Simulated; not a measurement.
# Sc10Rh2Sb4, r2SCAN: a self-consistent calculation at fixed positions

Program: an electronic-structure code (development build), plane waves with its own PAW datasets. The cell is a crystal's, with a point defect. It was generated, and needn't be a real material.

## Input

Lengths are in Å, energies in eV and positions fractional. Keys for the starting density, mixing and convergence are left out.

```yaml
crystal:
  lattice:
    - [-0.122717, 0.079033, 5.604673]
    - [5.525317, -5.574899, 2.603282]
    - [5.853058, 5.779923, -2.845437]
  atoms:
    - { symbol: Sc, position: [0.20162, 0.865246, 0.276674] }
    - { symbol: Sc, position: [0.069555, 0.71626, 0.856573] }
    - { symbol: Sc, position: [0.792436, 0.143633, 0.725214] }
    - { symbol: Rh, position: [0.925921, 0.281152, 0.146839], spin: 1.0 }
    - { symbol: Sc, position: [0.283168, 0.282759, 0.859731] }
    - { symbol: Sc, position: [0.438574, 0.856895, 0.717571] }
    - { symbol: Sc, position: [0.710884, 0.722166, 0.142957] }
    - { symbol: Sc, position: [0.569791, 0.143375, 0.281078] }
    - { symbol: Sc, position: [0.751946, 0.500358, 0.500699] }
    - { symbol: Sc, position: [0.245342, 0.501165, 0.49577] }
    - { symbol: Rh, position: [0.258667, 0.995179, 0.998748], spin: 1.0 }
    - { symbol: Sc, position: [0.748465, 0.001837, 0.00233] }
    - { symbol: Sb, position: [0.664853, 0.499864, 0.824853] }
    - { symbol: Sb, position: [0.159924, 0.170924, 0.502023] }
    - { symbol: Sb, position: [0.330829, 0.490664, 0.17417] }
    - { symbol: Sb, position: [0.844839, 0.829217, 0.499934] }
kpoints:
  mp_grid: { grid: [4, 3, 3], shift: [0.5, 0.5, 0.5] }
magnetization:
  spin_polarized: true
scf:
  occupations: { method: cold, width: 0.2136 }
hamiltonian:
  pseudopotentials: { kind: paw }
  xc: r2scan
basis:
  ecutwfc: 500
```

## Result

- Free energy: -60242.8793 eV per cell, -3765.1800 eV per atom (its zero depends on the PAW datasets)
- Energy extrapolated to zero smearing: -60242.8747 eV per cell
- Valence electrons: 204
- k-points at the start of the run: 18
- Spin: collinear

Electrons near each atom are the smooth valence density's integral over a sphere (radii in Å: Sc 1.40, Rh 1.40, Sb 1.40). The spheres may overlap, only waves up to 11 Å⁻¹ are summed, and the values aren't ionic charges. The spin moments are the program's own, from other spheres that don't overlap.

| Atom | Electrons | Spin moment, μB |
|---|---|---|
| Sc 1 | 9.45 | 0.08 |
| Sc 2 | 9.44 | 0.18 |
| Sc 3 | 9.45 | 0.14 |
| Rh 4 | 15.95 | 0.05 |
| Sc 5 | 9.43 | 0.18 |
| Sc 6 | 9.45 | 0.18 |
| Sc 7 | 9.44 | 0.01 |
| Sc 8 | 9.41 | 0.05 |
| Sc 9 | 9.58 | 0.04 |
| Sc 10 | 9.58 | 0.05 |
| Rh 11 | 16.30 | -0.04 |
| Sc 12 | 9.81 | 0.06 |
| Sb 13 | 13.23 | -0.01 |
| Sb 14 | 13.23 | -0.01 |
| Sb 15 | 13.23 | 0.00 |
| Sb 16 | 13.26 | -0.01 |

Long-wave Fourier components of the smooth valence density, as its integral over the cell times exp(-iG·r), in electrons:

| h k l | d, Å | Re | Im |
|---|---|---|---|
| 0 0 1 | 8.210 | 12.3 | -4.99 |
| 0 1 0 | 7.913 | 7.85 | -6.48 |
| 0 1 -1 | 5.712 | 15.1 | -3.96 |
| 0 1 1 | 5.682 | 4.18 | -3.03 |
| 1 0 -1 | 5.112 | -0.41 | 0.46 |
| 1 0 0 | 5.086 | 6.49 | -2.69 |
| 1 1 -1 | 4.971 | 2.32 | -7.31 |
| 1 1 0 | 4.937 | 0.72 | -10.2 |
| 0 0 2 | 4.105 | 8.12 | -5.09 |
| 0 2 0 | 3.956 | 6.45 | 4.27 |
| 1 0 -2 | 3.848 | 11.3 | -2.81 |
| 1 -1 -1 | 3.835 | -21.7 | -4.19 |
| 1 -1 0 | 3.828 | 11.8 | -1.09 |
| 1 0 1 | 3.815 | -12.7 | -7.85 |

A later search on this cell and these settings reached a state 5.3 meV per atom lower, so the state above isn't the ground state.
